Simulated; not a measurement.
# Ag2NiF4, r2SCAN +U: a self-consistent calculation at fixed positions

Program: an electronic-structure code (development build), plane waves with its own PAW datasets. The cell is a known structure type with other elements put in, then strained and with its atoms displaced. It was generated, and needn't be a real material.

## Input

Lengths are in Å, energies in eV and positions fractional. Keys for the starting density, mixing and convergence are left out.

```yaml
crystal:
  lattice:
    - [0.000844, 3.699869, -0.005416]
    - [3.697336, 0.000844, 0.005013]
    - [1.840916, 1.859189, -6.036626]
  atoms:
    - { symbol: Ag, position: [0.393617, 0.346304, 0.310382] }
    - { symbol: Ag, position: [0.651885, 0.602776, 0.731294] }
    - { symbol: Ni, position: [0.982439, 0.995982, 0.012036] }
    - { symbol: F, position: [0.507659, 0.982891, 0.991421] }
    - { symbol: F, position: [0.995356, 0.566097, 0.982148] }
    - { symbol: F, position: [0.147444, 0.100891, 0.69135] }
    - { symbol: F, position: [0.852771, 0.78109, 0.308132] }
kpoints:
  mp_grid: { grid: [5, 5, 3], shift: [0.0, 0.5, 0.5] }
magnetization:
  spin_polarized: true
scf:
  occupations: { method: fermi_dirac, width: 0.0527 }
hamiltonian:
  pseudopotentials: { kind: paw }
  xc: r2scan
  hubbard:
    projectors: all-electron-ortho-atomic
    sites: [{ species: Ni, l: d, u_eff: 1.69 }]
basis:
  ecutwfc: 500
```

## Result

- Free energy: -24289.5220 eV per cell, -3469.9317 eV per atom (its zero depends on the PAW datasets)
- Energy extrapolated to zero smearing: -24289.5220 eV per cell
- Valence electrons: 84
- k-points at the start of the run: 38
- Spin: collinear
- Total spin moment of the cell: about 2.0 μB

Electrons near each atom are the smooth valence density's integral over a sphere (radii in Å: Ag 1.40, Ni 1.38, F 0.96). The spheres may overlap, only waves up to 11 Å⁻¹ are summed, and the values aren't ionic charges. The spin moments are the program's own, from other spheres that don't overlap.

| Atom | Electrons | Spin moment, μB |
|---|---|---|
| Ag 1 | 17.84 | 0.00 |
| Ag 2 | 17.88 | 0.00 |
| Ni 3 | 19.42 | 1.59 |
| F 4 | 6.86 | 0.07 |
| F 5 | 6.93 | 0.07 |
| F 6 | 6.74 | 0.04 |
| F 7 | 6.77 | 0.04 |

Eigenvalues of the Hubbard occupation matrices (spin up; spin down):

- Ni 3 3d: 0.99 0.99 1.00 1.00 1.00; 0.13 0.15 0.99 0.99 1.00

Long-wave Fourier components of the smooth valence density, as its integral over the cell times exp(-iG·r), in electrons:

| h k l | d, Å | Re | Im |
|---|---|---|---|
| 0 0 1 | 6.036 | 16.6 | 0.97 |
| 1 0 1 | 3.540 | 6.14 | 5.34 |
| 0 1 0 | 3.538 | 1.54 | 2.57 |
| 1 0 0 | 3.535 | 2.26 | 4.79 |
| 0 1 1 | 3.533 | 6.26 | 4.08 |
| 0 0 2 | 3.018 | -5.74 | 5.53 |
| 1 0 2 | 2.728 | 23.2 | -8.43 |
| 0 1 -1 | 2.726 | 23.7 | 6.42 |
| 1 0 -1 | 2.720 | 23.2 | 2.25 |
| 0 1 2 | 2.719 | 25.7 | -5.47 |
| 1 1 1 | 2.616 | 34.4 | 2.68 |
| 1 -1 0 | 2.615 | 34.2 | -10.8 |
| 1 -1 1 | 2.403 | -5.25 | 1.71 |
| 1 1 2 | 2.400 | -9.59 | 0.76 |

This state isn't known to be the ground state.
